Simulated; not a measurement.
# Ge6ZrCo6, PBE: a self-consistent calculation at fixed positions

Program: an electronic-structure code (development build), plane waves with its own PAW datasets. The cell is disordered. It was generated, and needn't be a real material.

## Input

Lengths are in Å, energies in eV and positions fractional. Keys for the starting density, mixing and convergence are left out.

```yaml
crystal:
  lattice:
    - [5.301573, -0.402087, 0.687623]
    - [0.086403, 5.710053, 0.15253]
    - [0.700625, -0.877488, 6.0485]
  atoms:
    - { symbol: Ge, position: [0.375229, 0.751063, 0.563054] }
    - { symbol: Ge, position: [0.111068, 0.009334, 0.832276] }
    - { symbol: Ge, position: [0.061862, 0.842319, 0.390125] }
    - { symbol: Ge, position: [0.754093, 0.237187, 0.993512] }
    - { symbol: Zr, position: [0.769068, 0.545732, 0.650555] }
    - { symbol: Co, position: [0.757543, 0.851498, 0.099564] }
    - { symbol: Co, position: [0.36681, 0.339208, 0.920345] }
    - { symbol: Co, position: [0.235922, 0.350094, 0.564837] }
    - { symbol: Co, position: [0.692891, 0.015838, 0.662059] }
    - { symbol: Co, position: [0.896159, 0.188243, 0.319555] }
    - { symbol: Co, position: [0.377645, 0.765674, 0.959071] }
    - { symbol: Ge, position: [0.999285, 0.532801, 0.133604] }
    - { symbol: Ge, position: [0.36646, 0.109876, 0.218541] }
kpoints:
  mp_grid: { grid: [4, 3, 3], shift: [0.0, 0.0, 0.0] }
magnetization:
  spin_polarized: false
scf:
  occupations: { method: fermi_dirac }
  lower_state_search: "off"
hamiltonian:
  pseudopotentials: { kind: paw }
  xc: pbe
basis:
  ecutwfc: 420
```

## Result

- Free energy: -60705.8014 eV per cell, -4669.6770 eV per atom (its zero depends on the PAW datasets)
- Energy extrapolated to zero smearing: -60705.5738 eV per cell
- Valence electrons: 198
- k-points at the start of the run: 19
- Spin: not polarised

Electrons near each atom are the smooth valence density's integral over a sphere (radii in Å: Ge 1.40, Zr 1.40, Co 1.39). The spheres may overlap, only waves up to 11 Å⁻¹ are summed, and the values aren't ionic charges.

| Atom | Electrons |
|---|---|
| Ge 1 | 13.48 |
| Ge 2 | 13.47 |
| Ge 3 | 13.63 |
| Ge 4 | 13.70 |
| Zr 5 | 10.19 |
| Co 6 | 16.97 |
| Co 7 | 17.11 |
| Co 8 | 16.69 |
| Co 9 | 16.92 |
| Co 10 | 17.10 |
| Co 11 | 17.04 |
| Ge 12 | 13.52 |
| Ge 13 | 13.49 |

Long-wave Fourier components of the smooth valence density, as its integral over the cell times exp(-iG·r), in electrons:

| h k l | d, Å | Re | Im |
|---|---|---|---|
| 0 0 1 | 5.925 | 14.9 | 2.25 |
| 0 1 0 | 5.673 | 23.0 | -6.66 |
| 1 0 0 | 5.189 | 4.90 | -6.96 |
| 1 0 1 | 4.486 | -2.41 | -17.7 |
| 0 1 -1 | 4.328 | 1.92 | 4.34 |
| 0 1 1 | 3.900 | -1.78 | -5.33 |
| 1 -1 0 | 3.886 | -2.10 | 20.9 |
| 1 1 0 | 3.775 | 1.53 | 10.3 |
| 1 -1 1 | 3.711 | -11.6 | 3.40 |
| 1 0 -1 | 3.502 | -21.0 | 29.7 |
| 1 1 1 | 3.353 | -3.21 | 9.92 |
| 1 1 -1 | 3.037 | -1.44 | -6.26 |
| 0 0 2 | 2.963 | 18.1 | -13.0 |
| 1 -1 -1 | 2.926 | 6.73 | -17.7 |

This state isn't known to be the ground state.
